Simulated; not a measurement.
# O2NH3, r2SCAN: a self-consistent calculation at fixed positions

Program: an electronic-structure code (development build), plane waves with its own PAW datasets. The system is an isolated atom, molecule or cluster in a periodic box.

## Input

Lengths are in Å, energies in eV and positions fractional. Keys for the starting density, mixing and convergence are left out.

```yaml
crystal:
  lattice:
    - [12.092096, 0.0, 0.0]
    - [0.0, 11.83196, 0.0]
    - [0.0, 0.0, 12.672945]
  atoms:
    - { symbol: O, position: [0.501522033, 0.535221621, 0.411678471] }
    - { symbol: "N", position: [0.55992967, 0.527716937, 0.505780592] }
    - { symbol: O, position: [0.494125917, 0.56103673, 0.590166634] }
    - { symbol: H, position: [0.449591807, 0.475610406, 0.409833366] }
    - { symbol: H, position: [0.570480103, 0.43896327, 0.51499115] }
    - { symbol: H, position: [0.429519897, 0.502504421, 0.589770237] }
kpoints:
  mp_grid: { grid: [1, 1, 1], shift: [0.0, 0.0, 0.0] }
magnetization:
  spin_polarized: false
scf:
  occupations: { method: fermi_dirac }
  lower_state_search: "off"
hamiltonian:
  pseudopotentials: { kind: paw }
  xc: r2scan
basis:
  ecutwfc: 500
```

## Result

- Free energy: -1565.4801 eV per cell, -260.9134 eV per atom (its zero depends on the PAW datasets)
- Energy extrapolated to zero smearing: -1565.4801 eV per cell
- Valence electrons: 20
- k-points at the start of the run: 1
- Spin: not polarised

Electrons near each atom are the smooth valence density's integral over a sphere (radii in Å: O 0.95, N 1.02, H 0.66). The spheres may overlap, only waves up to 11 Å⁻¹ are summed, and the values aren't ionic charges.

| Atom | Electrons |
|---|---|
| O 1 | 6.01 |
| N 2 | 5.58 |
| O 3 | 5.91 |
| H 4 | 1.13 |
| H 5 | 0.91 |
| H 6 | 0.89 |

Long-wave Fourier components of the smooth valence density, as its integral over the cell times exp(-iG·r), in electrons:

| h k l | d, Å | Re | Im |
|---|---|---|---|
| 0 0 1 | 12.673 | -17.4 | 0.31 |
| 1 0 0 | 12.092 | -18.9 | 1.50 |
| 0 1 0 | 11.832 | -18.7 | 4.18 |
| 1 0 1 | 8.748 | 16.5 | -1.82 |
| 1 0 -1 | 8.748 | 16.3 | -1.29 |
| 0 1 1 | 8.649 | 15.7 | -3.68 |
| 0 1 -1 | 8.649 | 16.9 | -3.40 |
| 1 1 0 | 8.457 | 17.6 | -5.46 |
| 1 -1 0 | 8.457 | 17.9 | 2.60 |
| 1 1 1 | 7.035 | -14.8 | 5.05 |
| 1 1 -1 | 7.035 | -15.7 | 4.73 |
| 1 -1 1 | 7.035 | -16.2 | -1.90 |
| 1 -1 -1 | 7.035 | -14.9 | -1.96 |
| 0 0 2 | 6.337 | 10.8 | -0.51 |

This state isn't known to be the ground state.
